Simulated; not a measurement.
# Pb2Ti2O6, r2SCAN +U: a self-consistent calculation at fixed positions

Program: an electronic-structure code (development build), plane waves with its own PAW datasets. The cell matches entry 2107527 of the Crystallography Open Database, at 1.045 times its volume per atom.

## Input

Lengths are in Å, energies in eV and positions fractional. Keys for the starting density, mixing and convergence are left out.

```yaml
crystal:
  lattice:
    - [4.00524187, 4.00524187, 0.0]
    - [0.0, 4.00524187, 4.08529801]
    - [4.00524187, 0.0, 4.08529801]
  atoms:
    - { symbol: Pb, position: [0.0, 0.0, 0.0] }
    - { symbol: Pb, position: [0.5, 0.5, 0.5] }
    - { symbol: Ti, position: [0.2385, 0.2615, 0.2615] }
    - { symbol: Ti, position: [0.7385, 0.7615, 0.7615] }
    - { symbol: O, position: [0.467, 0.033, 0.033] }
    - { symbol: O, position: [0.967, 0.533, 0.533] }
    - { symbol: O, position: [0.4665, 0.5335, 0.0335] }
    - { symbol: O, position: [0.9665, 0.0335, 0.5335] }
    - { symbol: O, position: [0.4665, 0.0335, 0.5335] }
    - { symbol: O, position: [0.9665, 0.5335, 0.0335] }
kpoints:
  mp_grid: { grid: [4, 4, 4], shift: [0.0, 0.0, 0.0] }
magnetization:
  spin_polarized: true
scf:
  occupations: { method: cold, width: 0.1038 }
hamiltonian:
  pseudopotentials: { kind: paw }
  xc: r2scan
  hubbard:
    projectors: all-electron-ortho-atomic
    sites: [{ species: Ti, l: d, u_eff: 2.12 }]
basis:
  ecutwfc: 500
```

## Result

- Free energy: -32267.8647 eV per cell, -3226.7865 eV per atom (its zero depends on the PAW datasets)
- Energy extrapolated to zero smearing: -32267.8647 eV per cell
- Valence electrons: 88
- k-points at the start of the run: 13
- Spin: collinear, with every site's spin moment under 0.01 μB

Electrons near each atom are the smooth valence density's integral over a sphere (radii in Å: Pb 1.40, Ti 1.40, O 0.95). The spheres may overlap, only waves up to 11 Å⁻¹ are summed, and the values aren't ionic charges.

| Atom | Electrons |
|---|---|
| Pb 1 | 11.75 |
| Pb 2 | 11.75 |
| Ti 3 | 11.53 |
| Ti 4 | 11.53 |
| O 5 | 5.70 |
| O 6 | 5.70 |
| O 7 | 5.71 |
| O 8 | 5.71 |
| O 9 | 5.71 |
| O 10 | 5.71 |

Long-wave Fourier components of the smooth valence density, as its integral over the cell times exp(-iG·r), in electrons:

| h k l | d, Å | Re | Im |
|---|---|---|---|
| 0 1 1 | 4.085 | -7.54 | 6.71 |
| 1 0 1 | 4.005 | -8.61 | 0.00 |
| 1 1 0 | 4.005 | -8.61 | 0.00 |
| 1 0 -1 | 2.860 | 19.6 | -1.59 |
| 1 1 2 | 2.860 | 19.6 | 1.59 |
| 1 2 1 | 2.860 | 19.6 | 1.59 |
| 1 -1 0 | 2.860 | 19.6 | -1.59 |
| 0 1 -1 | 2.832 | 18.8 | 0.00 |
| 2 1 1 | 2.832 | 18.8 | 0.00 |
| 0 0 2 | 2.328 | 19.9 | -7.42 |
| 0 2 0 | 2.328 | 19.9 | -7.42 |
| 2 0 0 | 2.328 | 19.9 | 7.42 |
| 2 2 2 | 2.328 | 19.9 | -7.42 |
| 0 2 2 | 2.043 | 30.8 | -16.8 |

This state isn't known to be the ground state.
